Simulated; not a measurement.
# PbCu6O16Zn2V4, a composed functional +U: a self-consistent calculation at fixed positions

Program: an electronic-structure code (development build), plane waves with its own PAW datasets. The cell is a stack of two films. It was generated, and needn't be a real material.

## Input

Lengths are in Å, energies in eV and positions fractional. Keys for the starting density, mixing and convergence are left out.

```yaml
crystal:
  lattice:
    - [6.118013, -0.031173, 0.026194]
    - [3.086003, -5.311955, 0.049555]
    - [0.046994, -0.075527, 10.953115]
  atoms:
    - { symbol: Pb, position: [0.231208, 0.77484, 0.147952] }
    - { symbol: Cu, position: [0.785362, 0.72449, 0.173447], spin: 1.0 }
    - { symbol: Cu, position: [0.424889, 0.461216, 0.422489], spin: -1.0 }
    - { symbol: Cu, position: [0.398197, 0.929102, 0.411384], spin: 1.0 }
    - { symbol: Cu, position: [0.765757, 0.220273, 0.159707], spin: -1.0 }
    - { symbol: Cu, position: [0.927622, 0.929023, 0.429615], spin: 1.0 }
    - { symbol: Cu, position: [0.261833, 0.277467, 0.156527], spin: -1.0 }
    - { symbol: O, position: [0.404416, 0.969947, 0.223851] }
    - { symbol: O, position: [0.250151, 0.756407, 0.388116] }
    - { symbol: O, position: [0.83815, 0.960731, 0.230946] }
    - { symbol: O, position: [0.072679, 0.142786, 0.063716] }
    - { symbol: O, position: [0.591994, 0.127549, 0.442751] }
    - { symbol: O, position: [0.047212, 0.56125, 0.075026] }
    - { symbol: O, position: [0.450169, 0.350985, 0.218742] }
    - { symbol: O, position: [0.647938, 0.58905, 0.059091] }
    - { symbol: Zn, position: [0.738666, 0.832984, 0.826535] }
    - { symbol: Zn, position: [0.11116, 0.113596, 0.929117] }
    - { symbol: V, position: [0.229868, 0.313399, 0.675179], spin: 2.0 }
    - { symbol: V, position: [0.774661, 0.27416, 0.684244], spin: -2.0 }
    - { symbol: V, position: [0.290147, 0.767406, 0.685239], spin: 2.0 }
    - { symbol: V, position: [0.423306, 0.468243, 0.878543], spin: -2.0 }
    - { symbol: O, position: [0.931969, 0.977409, 0.601139] }
    - { symbol: O, position: [0.105072, 0.58583, 0.752757] }
    - { symbol: O, position: [0.955768, 0.420751, 0.588383] }
    - { symbol: O, position: [0.414869, 0.459511, 0.585383] }
    - { symbol: O, position: [0.411101, 0.945569, 0.600472] }
    - { symbol: O, position: [0.575952, 0.610326, 0.767218] }
    - { symbol: O, position: [0.138984, 0.079655, 0.777879] }
    - { symbol: O, position: [0.555809, 0.195624, 0.775026] }
kpoints:
  mp_grid: { grid: [4, 4, 2], shift: [0.0, 0.5, 0.0] }
magnetization:
  spin_polarized: true
scf:
  occupations: { method: fermi_dirac }
hamiltonian:
  pseudopotentials: { kind: paw }
  xc: { exchange: rpbe, correlation: lyp }
  hubbard:
    projectors: all-electron-ortho-atomic
    sites:
      - { species: Cu, l: d, u_eff: 1.36 }
      - { species: V, l: d, u_eff: 2.67 }
basis:
  ecutwfc: 420
```

## Result

- Free energy: -79101.1955 eV per cell, -2727.6274 eV per atom (its zero depends on the PAW datasets)
- Energy extrapolated to zero smearing: -79101.0589 eV per cell
- Valence electrons: 300
- k-points at the start of the run: 16
- Spin: collinear

Electrons near each atom are the smooth valence density's integral over a sphere (radii in Å: Pb 1.40, Cu 1.40, O 0.95, Zn 1.40, V 1.40). The spheres may overlap, only waves up to 11 Å⁻¹ are summed, and the values aren't ionic charges. The spin moments are the program's own, from other spheres that don't overlap.

| Atom | Electrons | Spin moment, μB |
|---|---|---|
| Pb 1 | 12.18 | 0.00 |
| Cu 2 | 19.74 | 0.28 |
| Cu 3 | 20.37 | -0.13 |
| Cu 4 | 19.07 | -0.34 |
| Cu 5 | 20.08 | -0.12 |
| Cu 6 | 19.54 | 0.29 |
| Cu 7 | 20.65 | 0.03 |
| O 8 | 5.74 | 0.00 |
| O 9 | 6.03 | -0.04 |
| O 10 | 5.90 | 0.03 |
| O 11 | 6.05 | -0.01 |
| O 12 | 5.72 | -0.01 |
| O 13 | 5.73 | 0.05 |
| O 14 | 5.87 | -0.03 |
| O 15 | 5.54 | 0.03 |
| Zn 16 | 11.08 | 0.01 |
| Zn 17 | 13.68 | 0.00 |
| V 18 | 13.79 | 0.69 |
| V 19 | 13.01 | -1.36 |
| V 20 | 13.56 | 0.98 |
| V 21 | 12.48 | -1.91 |
| O 22 | 5.74 | 0.09 |
| O 23 | 5.87 | 0.01 |
| O 24 | 5.70 | -0.06 |
| O 25 | 5.81 | -0.05 |
| O 26 | 5.69 | -0.13 |
| O 27 | 5.87 | -0.02 |
| O 28 | 5.90 | -0.01 |
| O 29 | 5.88 | -0.01 |

Long-wave Fourier components of the smooth valence density, as its integral over the cell times exp(-iG·r), in electrons:

| h k l | d, Å | Re | Im |
|---|---|---|---|
| 0 0 1 | 10.952 | -11.0 | -20.7 |
| 0 0 2 | 5.476 | -31.4 | -34.5 |
| 1 1 0 | 5.321 | 24.5 | 16.0 |
| 0 1 0 | 5.296 | 14.6 | -7.74 |
| 1 0 0 | 5.274 | -16.2 | -23.8 |
| 1 1 1 | 4.813 | -7.61 | -9.04 |
| 0 1 1 | 4.793 | -8.81 | -29.1 |
| 1 1 -1 | 4.759 | -35.7 | -24.2 |
| 1 0 1 | 4.753 | 29.3 | 15.6 |
| 1 0 -1 | 4.751 | 12.5 | 9.19 |
| 0 1 -1 | 4.742 | -24.2 | 4.78 |
| 1 1 2 | 3.844 | 2.06 | 9.05 |
| 0 1 2 | 3.833 | -20.2 | 23.2 |
| 1 0 2 | 3.800 | 14.2 | -38.0 |

This state isn't known to be the ground state.
